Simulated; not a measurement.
# Eu4Mg2S8, PBE: a self-consistent calculation at fixed positions

Program: an electronic-structure code (development build), plane waves with its own PAW datasets. The cell is a known structure type with other elements put in, then strained and with its atoms displaced. It was generated, and needn't be a real material.

## Input

Lengths are in Å, energies in eV and positions fractional. Keys for the starting density, mixing and convergence are left out.

```yaml
crystal:
  lattice:
    - [0.146044, 5.699975, 5.776185]
    - [5.845846, 0.014131, 5.908098]
    - [5.754572, 5.740614, 0.105405]
  atoms:
    - { symbol: Eu, position: [0.603106, 0.625847, 0.629624] }
    - { symbol: Eu, position: [0.133187, 0.614097, 0.644174] }
    - { symbol: Eu, position: [0.63315, 0.615344, 0.128061] }
    - { symbol: Eu, position: [0.610785, 0.143057, 0.625073] }
    - { symbol: Mg, position: [0.01267, 0.987416, 0.008228] }
    - { symbol: Mg, position: [0.264673, 0.245162, 0.248865] }
    - { symbol: S, position: [0.368398, 0.349624, 0.372472] }
    - { symbol: S, position: [0.376681, 0.866758, 0.879156] }
    - { symbol: S, position: [0.377963, 0.356402, 0.877299] }
    - { symbol: S, position: [0.867542, 0.380926, 0.844072] }
    - { symbol: S, position: [0.860151, 0.363007, 0.374875] }
    - { symbol: S, position: [0.880614, 0.879684, 0.853839] }
    - { symbol: S, position: [0.374334, 0.874323, 0.387776] }
    - { symbol: S, position: [0.855599, 0.891134, 0.389113] }
kpoints:
  mp_grid: { grid: [3, 3, 3], shift: [0.0, 0.0, 0.0] }
magnetization:
  spin_polarized: false
scf:
  occupations: { method: fermi_dirac }
  lower_state_search: "off"
hamiltonian:
  pseudopotentials: { kind: paw }
  xc: pbe
basis:
  ecutwfc: 420
```

## Result

- Free energy: -46126.5813 eV per cell, -3294.7558 eV per atom (its zero depends on the PAW datasets)
- Energy extrapolated to zero smearing: -46124.9197 eV per cell
- Valence electrons: 136
- k-points at the start of the run: 14
- Spin: not polarised

Electrons near each atom are the smooth valence density's integral over a sphere (radii in Å: Eu 1.40, Mg 1.40, S 1.32). The spheres may overlap, only waves up to 11 Å⁻¹ are summed, and the values aren't ionic charges.

| Atom | Electrons |
|---|---|
| Eu 1 | 14.68 |
| Eu 2 | 14.66 |
| Eu 3 | 14.63 |
| Eu 4 | 14.71 |
| Mg 5 | 8.89 |
| Mg 6 | 9.09 |
| S 7 | 5.34 |
| S 8 | 5.35 |
| S 9 | 5.42 |
| S 10 | 5.29 |
| S 11 | 5.35 |
| S 12 | 5.31 |
| S 13 | 5.34 |
| S 14 | 5.28 |

Long-wave Fourier components of the smooth valence density, as its integral over the cell times exp(-iG·r), in electrons:

| h k l | d, Å | Re | Im |
|---|---|---|---|
| 1 1 1 | 6.732 | -13.3 | -9.25 |
| 0 1 0 | 6.710 | -12.4 | 8.63 |
| 0 0 1 | 6.571 | -11.9 | 14.0 |
| 1 0 0 | 6.509 | -15.5 | 9.22 |
| 1 1 0 | 5.786 | 1.97 | 0.61 |
| 0 1 1 | 5.723 | -2.13 | -0.07 |
| 1 0 1 | 5.713 | 4.78 | -0.65 |
| 1 2 1 | 4.155 | 16.0 | -0.03 |
| 0 1 -1 | 4.075 | 15.6 | 4.82 |
| 1 1 2 | 4.063 | 15.2 | -4.56 |
| 2 1 1 | 4.055 | 16.1 | -4.26 |
| 1 -1 0 | 4.024 | 15.5 | -3.17 |
| 1 0 -1 | 3.987 | 15.3 | -0.47 |
| 1 2 0 | 3.523 | 24.6 | 24.8 |

This state isn't known to be the ground state.
